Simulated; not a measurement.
# B3NaBa4N6, r2SCAN: a self-consistent calculation at fixed positions

Program: an electronic-structure code (development build), plane waves with its own PAW datasets. The cell is a slab in vacuum. It was generated, and needn't be a real material.

## Input

Lengths are in Å, energies in eV and positions fractional. Keys for the starting density, mixing and convergence are left out.

```yaml
crystal:
  lattice:
    - [6.95529, 0.0, 0.0]
    - [-0.302487, 11.101107, 0.0]
    - [0.0, 0.0, 19.30645526]
  atoms:
    - { symbol: B, position: [0.964071, 0.597674, 0.44026725] }
    - { symbol: B, position: [0.257799, 0.830885, 0.52355573] }
    - { symbol: B, position: [0.274667, 0.336124, 0.53166087] }
    - { symbol: Na, position: [0.946043, 0.077842, 0.44579758] }
    - { symbol: Ba, position: [0.448993, 0.580565, 0.44786894] }
    - { symbol: Ba, position: [0.429886, 0.08224, 0.44134835] }
    - { symbol: Ba, position: [0.784273, 0.833517, 0.52123403] }
    - { symbol: Ba, position: [0.79817, 0.337129, 0.53194103] }
    - { symbol: "N", position: [0.726029, 0.091223, 0.55746237] }
    - { symbol: "N", position: [0.17769, 0.915334, 0.50054818] }
    - { symbol: "N", position: [0.825889, 0.574268, 0.49785964] }
    - { symbol: "N", position: [0.386081, 0.750288, 0.55973275] }
    - { symbol: "N", position: [0.167352, 0.254749, 0.49676328] }
    - { symbol: "N", position: [0.401686, 0.424026, 0.55555536] }
kpoints:
  mp_grid: { grid: [3, 2, 1], shift: [0.5, 0.5, 0.0] }
magnetization:
  spin_polarized: false
scf:
  occupations: { method: fermi_dirac }
  lower_state_search: "off"
hamiltonian:
  pseudopotentials: { kind: paw }
  xc: r2scan
efield:
  axis: 3
  dipole_correction: true
basis:
  ecutwfc: 500
```

## Result

- Free energy: -28123.2882 eV per cell, -2008.8063 eV per atom (its zero depends on the PAW datasets)
- Energy extrapolated to zero smearing: -28123.0706 eV per cell
- Valence electrons: 88
- k-points at the start of the run: 3
- Spin: not polarised

Electrons near each atom are the smooth valence density's integral over a sphere (radii in Å: B 1.15, Na 1.40, Ba 1.40, N 1.02). The spheres may overlap, only waves up to 11 Å⁻¹ are summed, and the values aren't ionic charges.

| Atom | Electrons |
|---|---|
| B 1 | 2.81 |
| B 2 | 4.61 |
| B 3 | 4.24 |
| Na 4 | 8.26 |
| Ba 5 | 7.33 |
| Ba 6 | 7.33 |
| Ba 7 | 7.31 |
| Ba 8 | 7.33 |
| N 9 | 4.37 |
| N 10 | 5.21 |
| N 11 | 4.83 |
| N 12 | 4.74 |
| N 13 | 4.97 |
| N 14 | 4.88 |

Long-wave Fourier components of the smooth valence density, as its integral over the cell times exp(-iG·r), in electrons:

| h k l | d, Å | Re | Im |
|---|---|---|---|
| 0 0 1 | 19.306 | -83.1 | -0.92 |
| 0 1 0 | 11.101 | 4.32 | -2.47 |
| 0 0 2 | 9.653 | 69.9 | 1.07 |
| 0 1 1 | 9.624 | -4.46 | 0.13 |
| 0 1 -1 | 9.624 | -3.63 | 4.42 |
| 0 1 2 | 7.284 | 4.10 | 2.23 |
| 0 1 -2 | 7.284 | 2.44 | -5.71 |
| 1 0 0 | 6.953 | -1.92 | 1.72 |
| 1 0 1 | 6.542 | -0.72 | -3.47 |
| 1 0 -1 | 6.542 | 2.93 | -0.03 |
| 0 0 3 | 6.436 | -51.6 | -0.27 |
| 1 -1 0 | 5.966 | 6.42 | 4.64 |
| 1 1 0 | 5.822 | 8.46 | -3.88 |
| 1 -1 1 | 5.700 | -8.44 | -6.21 |

This state isn't known to be the ground state.
